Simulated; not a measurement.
# K2Er2S4, PBE: a self-consistent calculation at fixed positions

Program: an electronic-structure code (development build), plane waves with its own PAW datasets. The cell matches entry 2020014 of the Crystallography Open Database, at 0.961 times its volume per atom.

## Input

Lengths are in Å, energies in eV and positions fractional. Keys for the starting density, mixing and convergence are left out.

```yaml
crystal:
  lattice:
    - [1.97049767, 1.13766327, 7.19284201]
    - [-3.94099535, 2.27532653, 14.38568401]
    - [0.0, -2.2753364, 7.19284201]
  atoms:
    - { symbol: K, position: [0.0, 0.0, 0.0] }
    - { symbol: K, position: [0.0, 0.5, 0.0] }
    - { symbol: Er, position: [0.5, 0.25, 0.5], spin: 3.0 }
    - { symbol: Er, position: [0.5, 0.75, 0.5], spin: -3.0 }
    - { symbol: S, position: [0.23407, 0.117035, 0.23407] }
    - { symbol: S, position: [0.23407, 0.617035, 0.23407] }
    - { symbol: S, position: [0.76593, 0.382965, 0.76593] }
    - { symbol: S, position: [0.76593, 0.882965, 0.76593] }
kpoints:
  mp_grid: { grid: [5, 3, 5], shift: [0.0, 0.0, 0.0] }
magnetization:
  spin_polarized: true
scf:
  occupations: { method: fermi_dirac }
hamiltonian:
  pseudopotentials: { kind: paw }
  xc: pbe
basis:
  ecutwfc: 420
```

## Result

- Free energy: -30872.3891 eV per cell, -3859.0486 eV per atom (its zero depends on the PAW datasets)
- Energy extrapolated to zero smearing: -30872.3531 eV per cell
- Valence electrons: 86
- k-points at the start of the run: 38 (the crystal's symmetry wasn't imposed)
- Spin: collinear
- Total spin moment of the cell: about 0.0 μB

Electrons near each atom are the smooth valence density's integral over a sphere (radii in Å: K 1.40, Er 1.40, S 1.32). The spheres may overlap, only waves up to 11 Å⁻¹ are summed, and the values aren't ionic charges. The spin moments are the program's own, from other spheres that don't overlap.

| Atom | Electrons | Spin moment, μB |
|---|---|---|
| K 1 | 7.88 | 0.00 |
| K 2 | 7.88 | 0.00 |
| Er 3 | 19.92 | 2.79 |
| Er 4 | 19.92 | -2.79 |
| S 5 | 5.42 | 0.02 |
| S 6 | 5.42 | -0.02 |
| S 7 | 5.42 | 0.02 |
| S 8 | 5.42 | -0.02 |

Long-wave Fourier components of the smooth valence density, as its integral over the cell times exp(-iG·r), in electrons:

| h k l | d, Å | Re | Im |
|---|---|---|---|
| 1 2 1 | 7.193 | -30.6 | 0.00 |
| 2 4 2 | 3.596 | 32.0 | 0.00 |
| 1 0 0 | 3.371 | -18.4 | 0.00 |
| 0 2 0 | 3.371 | -18.4 | 0.00 |
| 0 0 1 | 3.371 | -18.4 | 0.00 |
| 1 0 1 | 3.254 | 29.1 | 0.00 |
| 0 2 1 | 3.254 | 29.1 | 0.00 |
| 1 2 0 | 3.254 | 29.1 | 0.00 |
| 2 2 1 | 2.884 | 47.1 | 0.00 |
| 1 4 1 | 2.884 | 47.1 | 0.00 |
| 1 2 2 | 2.884 | 47.1 | 0.00 |
| 2 2 2 | 2.677 | -13.5 | 0.00 |
| 1 4 2 | 2.677 | -13.5 | 0.00 |
| 2 4 1 | 2.677 | -13.5 | 0.00 |

This state isn't known to be the ground state. An open f shell has many self-consistent states, and a run often ends in a higher one.
